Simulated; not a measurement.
# Gd4P4B3, a composed functional: a self-consistent calculation at fixed positions

Program: an electronic-structure code (development build), plane waves with its own PAW datasets. The cell is a known structure type with other elements put in, then strained and with its atoms displaced. It was generated, and needn't be a real material.

## Input

Lengths are in Å, energies in eV and positions fractional. Keys for the starting density, mixing and convergence are left out.

```yaml
crystal:
  lattice:
    - [4.12363, -0.027536, -0.021636]
    - [-0.045265, 4.050076, 0.030837]
    - [-1.648449, -0.658624, 13.088082]
  atoms:
    - { symbol: Gd, position: [0.229094, 0.987657, 0.356532] }
    - { symbol: Gd, position: [0.818043, 0.00301, 0.655402] }
    - { symbol: Gd, position: [0.627414, 0.433618, 0.147071] }
    - { symbol: Gd, position: [0.392299, 0.570331, 0.863293] }
    - { symbol: P, position: [0.073087, 0.905651, 0.116875] }
    - { symbol: P, position: [0.87058, 0.063363, 0.88031] }
    - { symbol: P, position: [0.672498, 0.462629, 0.327027] }
    - { symbol: P, position: [0.309276, 0.490692, 0.674496] }
    - { symbol: B, position: [0.982769, 0.012705, 0.011363] }
    - { symbol: B, position: [0.773557, 0.497585, 0.45916] }
    - { symbol: B, position: [0.263338, 0.513395, 0.545088] }
kpoints:
  mp_grid: { grid: [5, 5, 2], shift: [0.0, 0.5, 0.5] }
magnetization:
  spin_polarized: false
scf:
  occupations: { method: fermi_dirac }
  lower_state_search: standard
hamiltonian:
  pseudopotentials: { kind: paw }
  xc: { exchange: r2scan, correlation: pbesol }
basis:
  ecutwfc: 500
```

## Result

- Free energy: -40922.8920 eV per cell, -3720.2629 eV per atom (its zero depends on the PAW datasets)
- Energy extrapolated to zero smearing: -40922.6956 eV per cell
- Valence electrons: 101
- k-points at the start of the run: 25
- Spin: not polarised

Electrons near each atom are the smooth valence density's integral over a sphere (radii in Å: Gd 1.40, P 1.39, B 1.15). The spheres may overlap, only waves up to 11 Å⁻¹ are summed, and the values aren't ionic charges.

| Atom | Electrons |
|---|---|
| Gd 1 | 15.81 |
| Gd 2 | 15.82 |
| Gd 3 | 16.07 |
| Gd 4 | 15.97 |
| P 5 | 5.39 |
| P 6 | 5.03 |
| P 7 | 5.30 |
| P 8 | 5.25 |
| B 9 | 3.64 |
| B 10 | 2.75 |
| B 11 | 2.80 |

Long-wave Fourier components of the smooth valence density, as its integral over the cell times exp(-iG·r), in electrons:

| h k l | d, Å | Re | Im |
|---|---|---|---|
| 0 0 1 | 13.084 | 1.21 | 0.02 |
| 0 0 2 | 6.542 | -13.3 | 0.76 |
| 0 0 3 | 4.361 | 2.87 | -1.01 |
| 1 0 0 | 4.088 | -7.76 | 1.11 |
| 1 0 -1 | 4.055 | -6.92 | 0.27 |
| 0 1 0 | 4.046 | -0.31 | 0.66 |
| 0 1 -1 | 3.914 | -11.6 | -0.67 |
| 0 1 1 | 3.819 | -23.4 | 1.54 |
| 1 0 1 | 3.764 | -12.1 | 4.64 |
| 1 0 -2 | 3.690 | -24.3 | 2.97 |
| 0 1 -2 | 3.510 | 7.55 | 0.52 |
| 0 1 2 | 3.376 | -8.35 | 1.29 |
| 1 0 2 | 3.280 | 32.4 | -6.97 |
| 0 0 4 | 3.271 | -41.3 | 4.70 |

This state isn't known to be the ground state.
